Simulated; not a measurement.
# Ge4H2, a composed functional: a self-consistent calculation at fixed positions

Program: an electronic-structure code (development build), plane waves with its own PAW datasets. The cell is a known structure type with other elements put in, at an estimated volume. It was generated, and needn't be a real material.

## Input

Lengths are in Å, energies in eV and positions fractional. Keys for the starting density, mixing and convergence are left out.

```yaml
crystal:
  lattice:
    - [0.0, 3.601282, 0.0]
    - [3.601282, 0.0, 0.0]
    - [1.800641, 1.800641, -5.99636]
  atoms:
    - { symbol: Ge, position: [0.4167, 0.4167, 0.1666] }
    - { symbol: Ge, position: [0.1667, 0.6667, 0.6666] }
    - { symbol: Ge, position: [0.3333, 0.8333, 0.3334] }
    - { symbol: Ge, position: [0.5833, 0.5833, 0.8334] }
    - { symbol: H, position: [0.0, 0.0, 0.0] }
    - { symbol: H, position: [0.75, 0.25, 0.5] }
kpoints:
  mp_grid: { grid: [5, 5, 3], shift: [0.5, 0.5, 0.0] }
magnetization:
  spin_polarized: false
scf:
  occupations: { method: fermi_dirac }
  lower_state_search: "off"
hamiltonian:
  pseudopotentials: { kind: paw }
  xc: { exchange: r2scan, correlation: pbe }
basis:
  ecutwfc: 500
```

## Result

- Free energy: -17230.1193 eV per cell, -2871.6866 eV per atom (its zero depends on the PAW datasets)
- Energy extrapolated to zero smearing: -17230.0901 eV per cell
- Valence electrons: 58
- k-points at the start of the run: 24
- Spin: not polarised

Electrons near each atom are the smooth valence density's integral over a sphere (radii in Å: Ge 1.40, H 0.66). The spheres may overlap, only waves up to 11 Å⁻¹ are summed, and the values aren't ionic charges.

| Atom | Electrons |
|---|---|
| Ge 1 | 14.11 |
| Ge 2 | 14.11 |
| Ge 3 | 14.11 |
| Ge 4 | 14.11 |
| H 5 | 0.53 |
| H 6 | 0.53 |

Long-wave Fourier components of the smooth valence density, as its integral over the cell times exp(-iG·r), in electrons:

| h k l | d, Å | Re | Im |
|---|---|---|---|
| 0 1 0 | 3.449 | -17.3 | 17.3 |
| 0 1 1 | 3.449 | -17.3 | -17.3 |
| 1 0 0 | 3.449 | -17.3 | -17.3 |
| 1 0 1 | 3.449 | -17.3 | 17.3 |
| 0 0 2 | 2.998 | -17.9 | 0.00 |
| 0 1 2 | 2.676 | 0.71 | -0.71 |
| 0 1 -1 | 2.676 | 0.71 | 0.71 |
| 1 0 2 | 2.676 | 0.71 | 0.71 |
| 1 0 -1 | 2.676 | 0.71 | -0.71 |
| 1 1 0 | 2.344 | 17.8 | 0.00 |
| 1 1 2 | 2.344 | 17.8 | 0.00 |
| 1 -1 1 | 2.344 | 17.8 | 0.00 |
| 1 -1 -1 | 2.344 | 17.8 | 0.00 |
| 0 1 3 | 1.996 | 12.9 | 12.9 |

This state isn't known to be the ground state.
